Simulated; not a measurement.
# Sr2F2Zn2Ga2, a composed functional: a self-consistent calculation at fixed positions

Program: an electronic-structure code (development build), plane waves with its own PAW datasets. The cell is a known structure type with other elements put in, at an estimated volume. It was generated, and needn't be a real material.

## Input

Lengths are in Å, energies in eV and positions fractional. Keys for the starting density, mixing and convergence are left out.

```yaml
crystal:
  lattice:
    - [4.035974, 0.0, 0.0]
    - [0.0, 4.035974, 0.0]
    - [0.0, 0.0, 9.021292]
  atoms:
    - { symbol: Sr, position: [0.25, 0.25, 0.3424] }
    - { symbol: Sr, position: [0.75, 0.75, 0.6576] }
    - { symbol: F, position: [0.25, 0.75, 0.5] }
    - { symbol: F, position: [0.75, 0.25, 0.5] }
    - { symbol: Zn, position: [0.25, 0.75, 0.0] }
    - { symbol: Zn, position: [0.75, 0.25, 0.0] }
    - { symbol: Ga, position: [0.75, 0.75, 0.1642] }
    - { symbol: Ga, position: [0.25, 0.25, 0.8358] }
kpoints:
  mp_grid: { grid: [5, 5, 2], shift: [0.5, 0.5, 0.0] }
magnetization:
  spin_polarized: false
scf:
  occupations: { method: fermi_dirac }
  lower_state_search: "off"
hamiltonian:
  pseudopotentials: { kind: paw }
  xc: { exchange: r2scan, correlation: pbesol }
basis:
  ecutwfc: 500
```

## Result

- Free energy: -23006.0732 eV per cell, -2875.7592 eV per atom (its zero depends on the PAW datasets)
- Energy extrapolated to zero smearing: -23006.0364 eV per cell
- Valence electrons: 84
- k-points at the start of the run: 12
- Spin: not polarised

Electrons near each atom are the smooth valence density's integral over a sphere (radii in Å: Sr 1.40, F 0.96, Zn 1.40, Ga 1.40). The spheres may overlap, only waves up to 11 Å⁻¹ are summed, and the values aren't ionic charges.

| Atom | Electrons |
|---|---|
| Sr 1 | 8.09 |
| Sr 2 | 8.09 |
| F 3 | 6.79 |
| F 4 | 6.79 |
| Zn 5 | 11.42 |
| Zn 6 | 11.42 |
| Ga 7 | 12.19 |
| Ga 8 | 12.19 |

Long-wave Fourier components of the smooth valence density, as its integral over the cell times exp(-iG·r), in electrons:

| h k l | d, Å | Re | Im |
|---|---|---|---|
| 0 0 1 | 9.021 | 12.2 | 0.00 |
| 0 0 2 | 4.511 | 17.2 | 0.00 |
| 0 1 1 | 3.684 | 7.75 | 0.00 |
| 0 1 -1 | 3.684 | -7.75 | 0.00 |
| 1 0 1 | 3.684 | 7.75 | 0.00 |
| 1 0 -1 | 3.684 | -7.75 | 0.00 |
| 0 1 2 | 3.008 | 24.6 | 0.00 |
| 0 1 -2 | 3.008 | -24.6 | 0.00 |
| 1 0 2 | 3.008 | 24.6 | 0.00 |
| 1 0 -2 | 3.008 | -24.6 | 0.00 |
| 0 0 3 | 3.007 | -3.42 | 0.00 |
| 1 1 0 | 2.854 | 0.86 | 0.00 |
| 1 -1 0 | 2.854 | -0.86 | 0.00 |
| 1 1 1 | 2.721 | 1.16 | 0.00 |

This state isn't known to be the ground state.
